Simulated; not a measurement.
# VSe2Na, PBE: a self-consistent calculation at fixed positions

Program: an electronic-structure code (development build), plane waves with its own PAW datasets. The cell is a known structure type with other elements put in, then strained and with its atoms displaced. It was generated, and needn't be a real material.

## Input

Lengths are in Å, energies in eV and positions fractional. Keys for the starting density, mixing and convergence are left out.

```yaml
crystal:
  lattice:
    - [1.693706, 2.840781, 0.032618]
    - [-1.807944, 2.906736, 0.048335]
    - [0.005166, -1.817963, 7.205665]
  atoms:
    - { symbol: V, position: [0.002093, 0.997565, 0.999707] }
    - { symbol: Se, position: [0.622785, 0.602214, 0.830318] }
    - { symbol: Na, position: [0.837703, 0.824074, 0.487564] }
    - { symbol: Se, position: [0.396599, 0.418888, 0.201076] }
kpoints:
  mp_grid: { grid: [6, 6, 3], shift: [0.5, 0.0, 0.0] }
magnetization:
  spin_polarized: false
scf:
  occupations: { method: fermi_dirac }
  lower_state_search: "off"
hamiltonian:
  pseudopotentials: { kind: paw }
  xc: pbe
basis:
  ecutwfc: 420
```

## Result

- Free energy: -15339.1938 eV per cell, -3834.7984 eV per atom (its zero depends on the PAW datasets)
- Energy extrapolated to zero smearing: -15339.1483 eV per cell
- Valence electrons: 54
- k-points at the start of the run: 54
- Spin: not polarised

Electrons near each atom are the smooth valence density's integral over a sphere (radii in Å: V 1.40, Se 1.40, Na 1.40). The spheres may overlap, only waves up to 11 Å⁻¹ are summed, and the values aren't ionic charges.

| Atom | Electrons |
|---|---|
| V 1 | 12.78 |
| Se 2 | 15.44 |
| Na 3 | 8.31 |
| Se 4 | 15.29 |

Long-wave Fourier components of the smooth valence density, as its integral over the cell times exp(-iG·r), in electrons:

| h k l | d, Å | Re | Im |
|---|---|---|---|
| 0 0 1 | 7.230 | 15.3 | -1.79 |
| 0 0 2 | 3.615 | -0.09 | 4.45 |
| 0 1 0 | 3.020 | -6.97 | 7.35 |
| 1 0 0 | 2.915 | -4.60 | 6.51 |
| 0 1 -1 | 2.912 | 8.51 | -5.40 |
| 1 1 -1 | 2.837 | -5.23 | -5.33 |
| 1 0 -1 | 2.831 | 10.6 | -5.15 |
| 1 1 0 | 2.795 | 10.4 | 4.79 |
| 0 1 1 | 2.677 | -11.2 | -2.97 |
| 1 0 1 | 2.591 | -12.8 | -2.83 |
| 1 1 -2 | 2.509 | -12.1 | 4.46 |
| 0 1 -2 | 2.465 | 28.8 | 7.43 |
| 1 1 1 | 2.425 | 28.5 | -8.98 |
| 1 0 -2 | 2.425 | 29.2 | 7.00 |

This state isn't known to be the ground state.
